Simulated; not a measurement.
# TmPd2Si2, r2SCAN: a self-consistent calculation at fixed positions

Program: an electronic-structure code (development build), plane waves with its own PAW datasets. The cell is strained, with displaced atoms. It was generated, and needn't be a real material.

## Input

Lengths are in Å, energies in eV and positions fractional. Keys for the starting density, mixing and convergence are left out.

```yaml
crystal:
  lattice:
    - [0.001808, 3.959369, -0.000958]
    - [3.992923, 0.001808, -0.009388]
    - [2.008685, 1.981744, -4.805812]
  atoms:
    - { symbol: Tm, position: [0.988662, 0.963539, 0.050667] }
    - { symbol: Pd, position: [0.751315, 0.24363, 0.541002] }
    - { symbol: Pd, position: [0.263807, 0.771186, 0.4883] }
    - { symbol: Si, position: [0.395778, 0.365334, 0.235082] }
    - { symbol: Si, position: [0.643163, 0.603097, 0.770739] }
kpoints:
  mp_grid: { grid: [5, 5, 4], shift: [0.0, 0.5, 0.5] }
magnetization:
  spin_polarized: false
scf:
  occupations: { method: methfessel_paxton, width: 0.0412 }
  lower_state_search: standard
hamiltonian:
  pseudopotentials: { kind: paw }
  xc: r2scan
basis:
  ecutwfc: 500
```

## Result

- Free energy: -28174.9672 eV per cell, -5634.9934 eV per atom (its zero depends on the PAW datasets)
- Energy extrapolated to zero smearing: -28174.9675 eV per cell
- Valence electrons: 67
- k-points at the start of the run: 50
- Spin: not polarised

Electrons near each atom are the smooth valence density's integral over a sphere (radii in Å: Tm 1.40, Pd 1.40, Si 1.40). The spheres may overlap, only waves up to 11 Å⁻¹ are summed, and the values aren't ionic charges.

| Atom | Electrons |
|---|---|
| Tm 1 | 20.97 |
| Pd 2 | 17.86 |
| Pd 3 | 17.85 |
| Si 4 | 4.07 |
| Si 5 | 4.21 |

Long-wave Fourier components of the smooth valence density, as its integral over the cell times exp(-iG·r), in electrons:

| h k l | d, Å | Re | Im |
|---|---|---|---|
| 0 0 1 | 4.801 | -10.5 | -3.36 |
| 0 1 1 | 3.693 | 16.9 | -2.07 |
| 0 1 0 | 3.681 | 16.8 | 3.61 |
| 1 0 1 | 3.661 | 10.9 | -3.42 |
| 1 0 0 | 3.660 | 13.9 | 1.60 |
| 1 1 1 | 2.813 | -4.78 | 3.78 |
| 1 -1 0 | 2.810 | -5.38 | -2.80 |
| 0 1 2 | 2.503 | 8.75 | -4.41 |
| 0 1 -1 | 2.491 | 7.59 | 7.14 |
| 1 0 2 | 2.490 | 17.8 | -8.86 |
| 1 0 -1 | 2.488 | 17.5 | 5.42 |
| 1 1 2 | 2.431 | 31.1 | -9.68 |
| 1 -1 -1 | 2.428 | 32.5 | 3.92 |
| 1 1 0 | 2.423 | 31.9 | 2.25 |

This state isn't known to be the ground state.
